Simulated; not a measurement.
# Ca2Cl2H2, revPBE: a self-consistent calculation at fixed positions

Program: an electronic-structure code (development build), plane waves with its own PAW datasets. The cell is a crystal's, with a point defect. It was generated, and needn't be a real material.

## Input

Lengths are in Å, energies in eV and positions fractional. Keys for the starting density, mixing and convergence are left out.

```yaml
crystal:
  lattice:
    - [3.960122, 0.081671, 0.006883]
    - [0.081671, 4.032294, -0.014807]
    - [0.012264, -0.026381, 6.87874]
  atoms:
    - { symbol: Ca, position: [0.000877, 0.507041, 0.147871] }
    - { symbol: Ca, position: [0.487105, 0.001457, 0.866886] }
    - { symbol: Cl, position: [4.9e-05, 0.005607, 0.001536] }
    - { symbol: H, position: [0.487023, 0.517657, 0.011161] }
    - { symbol: H, position: [0.005258, 0.513709, 0.697457] }
    - { symbol: Cl, position: [0.533922, 0.999064, 0.299762] }
kpoints:
  mp_grid: { grid: [5, 5, 3], shift: [0.0, 0.5, 0.0] }
magnetization:
  spin_polarized: false
scf:
  occupations: { method: gaussian, width: 0.0204 }
  lower_state_search: "off"
hamiltonian:
  pseudopotentials: { kind: paw }
  xc: revpbe
basis:
  ecutwfc: 420
```

## Result

- Free energy: -5838.5966 eV per cell, -973.0994 eV per atom (its zero depends on the PAW datasets)
- Energy extrapolated to zero smearing: -5838.5966 eV per cell
- Valence electrons: 36
- k-points at the start of the run: 38
- Spin: not polarised

Electrons near each atom are the smooth valence density's integral over a sphere (radii in Å: Ca 1.40, Cl 1.28, H 0.66). The spheres may overlap, only waves up to 11 Å⁻¹ are summed, and the values aren't ionic charges.

| Atom | Electrons |
|---|---|
| Ca 1 | 8.90 |
| Ca 2 | 9.01 |
| Cl 3 | 6.82 |
| H 4 | 0.70 |
| H 5 | 0.57 |
| Cl 6 | 6.28 |

Long-wave Fourier components of the smooth valence density, as the integral over the cell of the density times exp(-iG·r), in electrons:

| h k l | d, Å | Re | Im |
|---|---|---|---|
| 0 0 1 | 6.879 | 15.8 | -5.53 |
| 0 1 0 | 4.030 | 7.79 | 0.29 |
| 1 0 0 | 3.958 | 0.14 | 0.31 |
| 0 1 -1 | 3.489 | 2.61 | -4.72 |
| 0 1 1 | 3.466 | 3.04 | 4.79 |
| 0 0 2 | 3.439 | -1.28 | 1.92 |
| 1 0 1 | 3.436 | 5.10 | -5.50 |
| 1 0 -1 | 3.425 | 2.61 | 4.07 |
| 1 1 0 | 2.883 | -10.7 | 0.50 |
| 1 -1 0 | 2.768 | -10.3 | 0.21 |
| 1 1 -1 | 2.662 | -2.62 | -2.73 |
| 1 1 1 | 2.656 | -0.72 | 1.86 |
| 0 1 -2 | 2.626 | 1.07 | -12.2 |
| 0 1 2 | 2.606 | 1.64 | 11.8 |

This state isn't known to be the ground state.
